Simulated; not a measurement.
# Au3In3Tb3, PBE +U: a self-consistent calculation at fixed positions

Program: an electronic-structure code (development build), plane waves with its own PAW datasets. The cell is a known structure type with other elements put in, at an estimated volume. It was generated, and needn't be a real material.

## Input

Lengths are in Å, energies in eV and positions fractional. Keys for the starting density, mixing and convergence are left out.

```yaml
crystal:
  lattice:
    - [7.52316216, 0.0, 0.0]
    - [-3.76158158, 6.51525192, 0.0]
    - [0.0, 0.0, 4.20117079]
  atoms:
    - { symbol: Au, position: [0.0, 0.0, 0.5] }
    - { symbol: In, position: [0.245, 0.0, 0.0] }
    - { symbol: In, position: [0.755, 0.755, 0.0] }
    - { symbol: In, position: [0.0, 0.245, 0.0] }
    - { symbol: Au, position: [0.3333, 0.6667, 0.0] }
    - { symbol: Au, position: [0.6667, 0.3333, 0.0] }
    - { symbol: Tb, position: [0.585, 0.0, 0.5] }
    - { symbol: Tb, position: [0.415, 0.415, 0.5] }
    - { symbol: Tb, position: [0.0, 0.585, 0.5] }
kpoints:
  mp_grid: { grid: [3, 3, 4], shift: [0.0, 0.0, 0.0] }
magnetization:
  spin_polarized: true
scf:
  occupations: { method: gaussian, width: 0.0104 }
hamiltonian:
  pseudopotentials: { kind: paw }
  xc: pbe
  hubbard:
    projectors: all-electron-ortho-atomic
    sites: [{ species: Tb, l: f, u_eff: 5.34 }]
basis:
  ecutwfc: 420
```

## Result

- Free energy: -86078.0485 eV per cell, -9564.2276 eV per atom (its zero depends on the PAW datasets)
- Energy extrapolated to zero smearing: -86078.0481 eV per cell
- Valence electrons: 153
- k-points at the start of the run: 19 (the crystal's symmetry wasn't imposed)
- Spin: collinear
- Total spin moment of the cell: about 19.4 μB

Electrons near each atom are the smooth valence density's integral over a sphere (radii in Å: Au 1.40, In 1.40, Tb 1.40). The spheres may overlap, only waves up to 11 Å⁻¹ are summed, and the values aren't ionic charges. The spin moments are the program's own, from other spheres that don't overlap.

| Atom | Electrons | Spin moment, μB |
|---|---|---|
| Au 1 | 18.02 | 0.01 |
| In 2 | 11.58 | 0.01 |
| In 3 | 11.58 | 0.01 |
| In 4 | 11.58 | 0.01 |
| Au 5 | 17.95 | 0.04 |
| Au 6 | 17.95 | 0.04 |
| Tb 7 | 16.64 | 6.15 |
| Tb 8 | 16.64 | 6.15 |
| Tb 9 | 16.64 | 6.15 |

Long-wave Fourier components of the smooth valence density, as its integral over the cell times exp(-iG·r), in electrons:

| h k l | d, Å | Re | Im |
|---|---|---|---|
| 0 1 0 | 6.515 | 0.06 | 0.00 |
| 1 -1 0 | 6.515 | 0.04 | 0.00 |
| 1 0 0 | 6.515 | 0.06 | 0.00 |
| 0 0 1 | 4.201 | 0.99 | 0.00 |
| 1 -2 0 | 3.762 | 16.6 | 7.86 |
| 1 1 0 | 3.762 | 16.6 | 7.87 |
| 2 -1 0 | 3.762 | 16.6 | -7.86 |
| 0 1 1 | 3.531 | -8.20 | 0.00 |
| 0 1 -1 | 3.531 | -8.20 | 0.00 |
| 1 -1 1 | 3.531 | -8.22 | 0.00 |
| 1 -1 -1 | 3.531 | -8.22 | 0.00 |
| 1 0 1 | 3.531 | -8.20 | 0.00 |
| 1 0 -1 | 3.531 | -8.20 | 0.00 |
| 0 2 0 | 3.258 | 15.7 | 0.00 |

This state isn't known to be the ground state. An open f shell has many self-consistent states, and a run often ends in a higher one.
